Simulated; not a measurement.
# Hg2SmPt2, PBE: a self-consistent calculation at fixed positions

Program: an electronic-structure code (development build), plane waves with its own PAW datasets. The cell is a known structure type with other elements put in, then strained and with its atoms displaced. It was generated, and needn't be a real material.

## Input

Lengths are in Å, energies in eV and positions fractional. Keys for the starting density, mixing and convergence are left out.

```yaml
crystal:
  lattice:
    - [-0.01907, 4.498291, 0.013639]
    - [4.526492, -0.01907, 0.022145]
    - [2.228186, 2.22389, -5.159716]
  atoms:
    - { symbol: Hg, position: [0.379052, 0.381593, 0.252973] }
    - { symbol: Hg, position: [0.604619, 0.612506, 0.761242] }
    - { symbol: Sm, position: [0.994563, 0.000114, 0.00263] }
    - { symbol: Pt, position: [0.751598, 0.252401, 0.496634] }
    - { symbol: Pt, position: [0.249336, 0.75646, 0.504277] }
kpoints:
  mp_grid: { grid: [4, 4, 4], shift: [0.0, 0.5, 0.0] }
magnetization:
  spin_polarized: true
scf:
  occupations: { method: fermi_dirac }
hamiltonian:
  pseudopotentials: { kind: paw }
  xc: pbe
basis:
  ecutwfc: 420
```

## Result

- Free energy: -60918.3213 eV per cell, -12183.6643 eV per atom (its zero depends on the PAW datasets)
- Energy extrapolated to zero smearing: -60918.1771 eV per cell
- Valence electrons: 92
- k-points at the start of the run: 32
- Spin: collinear
- Total spin moment of the cell: about 5.9 μB

Electrons near each atom are the smooth valence density's integral over a sphere (radii in Å: Hg 1.40, Sm 1.40, Pt 1.40). The spheres may overlap, only waves up to 11 Å⁻¹ are summed, and the values aren't ionic charges. The spin moments are the program's own, from other spheres that don't overlap.

| Atom | Electrons | Spin moment, μB |
|---|---|---|
| Hg 1 | 19.01 | 0.00 |
| Hg 2 | 18.97 | 0.00 |
| Sm 3 | 13.65 | 5.70 |
| Pt 4 | 17.06 | -0.01 |
| Pt 5 | 17.06 | -0.01 |

Long-wave Fourier components of the smooth valence density, as its integral over the cell times exp(-iG·r), in electrons:

| h k l | d, Å | Re | Im |
|---|---|---|---|
| 0 0 1 | 5.177 | -16.7 | -0.16 |
| 0 1 0 | 4.162 | -11.5 | -0.44 |
| 1 0 0 | 4.135 | -12.0 | -0.81 |
| 0 1 1 | 4.132 | -10.9 | 0.39 |
| 1 0 1 | 4.116 | -8.98 | 0.06 |
| 1 -1 0 | 3.204 | 12.5 | 0.61 |
| 1 1 1 | 3.177 | 12.3 | 1.59 |
| 0 1 -1 | 2.758 | 23.0 | 1.06 |
| 1 0 -1 | 2.746 | 21.7 | 1.79 |
| 0 1 2 | 2.732 | 25.3 | -1.46 |
| 1 0 2 | 2.730 | 23.6 | -0.61 |
| 1 -1 1 | 2.728 | 27.9 | 0.58 |
| 1 1 0 | 2.722 | 30.7 | -0.13 |
| 1 -1 -1 | 2.721 | 28.6 | 1.03 |

This state isn't known to be the ground state. An open f shell has many self-consistent states, and a run often ends in a higher one.
